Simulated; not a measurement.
# PtCoF6Li3In2, r2SCAN: a self-consistent calculation at fixed positions

Program: an electronic-structure code (development build), plane waves with its own PAW datasets. The cell is a stack of two films. It was generated, and needn't be a real material.

## Input

Lengths are in Å, energies in eV and positions fractional. Keys for the starting density, mixing and convergence are left out.

```yaml
crystal:
  lattice:
    - [5.325216, -0.004199, 0.037044]
    - [-2.260226, 4.29431, -0.052283]
    - [0.064997, -0.078994, 9.246901]
  atoms:
    - { symbol: Pt, position: [0.996036, 0.432715, 0.408706] }
    - { symbol: Co, position: [0.668498, 0.718893, 0.188525], spin: 3.0 }
    - { symbol: F, position: [0.315466, 0.43886, 0.29649] }
    - { symbol: F, position: [0.996923, 0.693787, 0.289194] }
    - { symbol: F, position: [0.740094, 0.118078, 0.287042] }
    - { symbol: F, position: [0.08074, 0.123061, 0.043267] }
    - { symbol: F, position: [0.420519, 0.888349, 0.052794] }
    - { symbol: F, position: [0.633749, 0.384658, 0.076306] }
    - { symbol: Li, position: [0.30515, 0.338477, 0.838971] }
    - { symbol: Li, position: [0.673173, 0.501792, 0.553301] }
    - { symbol: Li, position: [0.248917, 0.844252, 0.666985] }
    - { symbol: In, position: [0.791009, 0.102687, 0.730971] }
    - { symbol: In, position: [0.873089, 0.614665, 0.929199] }
kpoints:
  mp_grid: { grid: [4, 4, 2], shift: [0.5, 0.5, 0.5] }
magnetization:
  spin_polarized: true
scf:
  occupations: { method: fermi_dirac, width: 0.0734 }
hamiltonian:
  pseudopotentials: { kind: paw }
  xc: r2scan
basis:
  ecutwfc: 500
```

## Result

- Free energy: -34359.2088 eV per cell, -2643.0161 eV per atom (its zero depends on the PAW datasets)
- Energy extrapolated to zero smearing: -34359.1726 eV per cell
- Valence electrons: 112
- k-points at the start of the run: 16
- Spin: collinear
- Total spin moment of the cell: about 1.5 μB

Electrons near each atom are the smooth valence density's integral over a sphere (radii in Å: Pt 1.40, Co 1.39, F 0.96, Li 1.40, In 1.40). The spheres may overlap, only waves up to 11 Å⁻¹ are summed, and the values aren't ionic charges. The spin moments are the program's own, from other spheres that don't overlap.

| Atom | Electrons | Spin moment, μB |
|---|---|---|
| Pt 1 | 17.85 | -0.43 |
| Co 2 | 16.52 | 2.43 |
| F 3 | 6.77 | -0.04 |
| F 4 | 6.96 | -0.03 |
| F 5 | 6.81 | -0.11 |
| F 6 | 6.64 | 0.02 |
| F 7 | 6.65 | 0.04 |
| F 8 | 6.84 | 0.05 |
| Li 9 | 2.57 | 0.01 |
| Li 10 | 2.78 | -0.01 |
| Li 11 | 2.58 | -0.03 |
| In 12 | 11.45 | 0.01 |
| In 13 | 11.67 | 0.00 |

Long-wave Fourier components of the smooth valence density, as its integral over the cell times exp(-iG·r), in electrons:

| h k l | d, Å | Re | Im |
|---|---|---|---|
| 0 0 1 | 9.245 | 12.8 | -28.6 |
| 1 0 0 | 4.710 | 14.0 | 26.7 |
| 0 0 2 | 4.623 | -10.8 | 3.51 |
| 1 -1 0 | 4.335 | -4.37 | 5.99 |
| 0 1 0 | 4.292 | -15.4 | 3.49 |
| 1 0 1 | 4.205 | -8.91 | 8.48 |
| 1 0 -1 | 4.189 | -15.5 | 3.33 |
| 1 -1 1 | 3.957 | 20.6 | -19.2 |
| 0 1 -1 | 3.919 | -1.34 | -4.86 |
| 1 -1 -1 | 3.893 | 12.3 | -6.13 |
| 0 1 1 | 3.868 | 18.7 | 25.0 |
| 1 0 2 | 3.307 | 12.4 | 12.0 |
| 1 0 -2 | 3.292 | -0.55 | -35.5 |
| 1 -1 2 | 3.196 | -7.74 | -32.2 |

This state isn't known to be the ground state.
